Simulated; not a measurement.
# O8Mo2Bi2, PBEsol: a self-consistent calculation at fixed positions

Program: an electronic-structure code (development build), plane waves with its own PAW datasets. The cell is a known structure type with other elements put in, at an estimated volume. It was generated, and needn't be a real material.

## Input

Lengths are in Å, energies in eV and positions fractional. Keys for the starting density, mixing and convergence are left out.

```yaml
crystal:
  lattice:
    - [0.0, 6.290703, 0.0]
    - [5.860587, -3.145351, 0.0]
    - [2.029253, 0.0, -4.955214]
  atoms:
    - { symbol: O, position: [0.1888, 0.1964, 0.968] }
    - { symbol: O, position: [0.9924, 0.8036, 0.532] }
    - { symbol: O, position: [0.8112, 0.8036, 0.032] }
    - { symbol: O, position: [0.0076, 0.1964, 0.468] }
    - { symbol: O, position: [0.4782, 0.2282, 0.5312] }
    - { symbol: O, position: [0.25, 0.7718, 0.9688] }
    - { symbol: O, position: [0.5218, 0.7718, 0.4688] }
    - { symbol: O, position: [0.75, 0.2282, 0.0312] }
    - { symbol: Mo, position: [0.18801, 0.0, 0.75] }
    - { symbol: Mo, position: [0.81199, 0.0, 0.25] }
    - { symbol: Bi, position: [0.5, 0.5, 0.0] }
    - { symbol: Bi, position: [0.0, 0.5, 0.5] }
kpoints:
  mp_grid: { grid: [4, 4, 4], shift: [0.0, 0.0, 0.0] }
magnetization:
  spin_polarized: false
scf:
  occupations: { method: fermi_dirac }
  lower_state_search: "off"
hamiltonian:
  pseudopotentials: { kind: paw }
  xc: pbesol
basis:
  ecutwfc: 420
```

## Result

- Free energy: -38762.3586 eV per cell, -3230.1965 eV per atom (its zero depends on the PAW datasets)
- Energy extrapolated to zero smearing: -38762.2471 eV per cell
- Valence electrons: 106
- k-points at the start of the run: 24
- Spin: not polarised

Electrons near each atom are the smooth valence density's integral over a sphere (radii in Å: O 0.95, Mo 1.40, Bi 1.40). The spheres may overlap, only waves up to 11 Å⁻¹ are summed, and the values aren't ionic charges.

| Atom | Electrons |
|---|---|
| O 1 | 5.68 |
| O 2 | 5.68 |
| O 3 | 5.68 |
| O 4 | 5.68 |
| O 5 | 5.63 |
| O 6 | 5.63 |
| O 7 | 5.63 |
| O 8 | 5.63 |
| Mo 9 | 13.49 |
| Mo 10 | 13.49 |
| Bi 11 | 12.69 |
| Bi 12 | 12.69 |

Long-wave Fourier components of the smooth valence density, as its integral over the cell times exp(-iG·r), in electrons:

| h k l | d, Å | Re | Im |
|---|---|---|---|
| 1 0 0 | 5.442 | 12.7 | 0.00 |
| 1 -1 0 | 5.442 | 12.7 | 0.00 |
| 0 1 0 | 5.423 | 9.11 | 0.00 |
| 1 0 1 | 4.069 | 5.38 | 0.00 |
| 1 -1 -1 | 4.069 | -5.38 | 0.00 |
| 1 0 -1 | 3.360 | -33.1 | 0.00 |
| 1 -1 1 | 3.360 | 33.1 | 0.00 |
| 1 1 1 | 3.159 | 31.0 | 0.00 |
| 1 -2 -1 | 3.159 | -31.0 | 0.00 |
| 2 -1 0 | 3.145 | -22.5 | 0.00 |
| 1 1 0 | 3.135 | 8.07 | 0.00 |
| 1 -2 0 | 3.135 | 8.07 | 0.00 |
| 2 0 0 | 2.721 | 6.44 | 0.00 |
| 2 -2 0 | 2.721 | 6.44 | 0.00 |

This state isn't known to be the ground state.
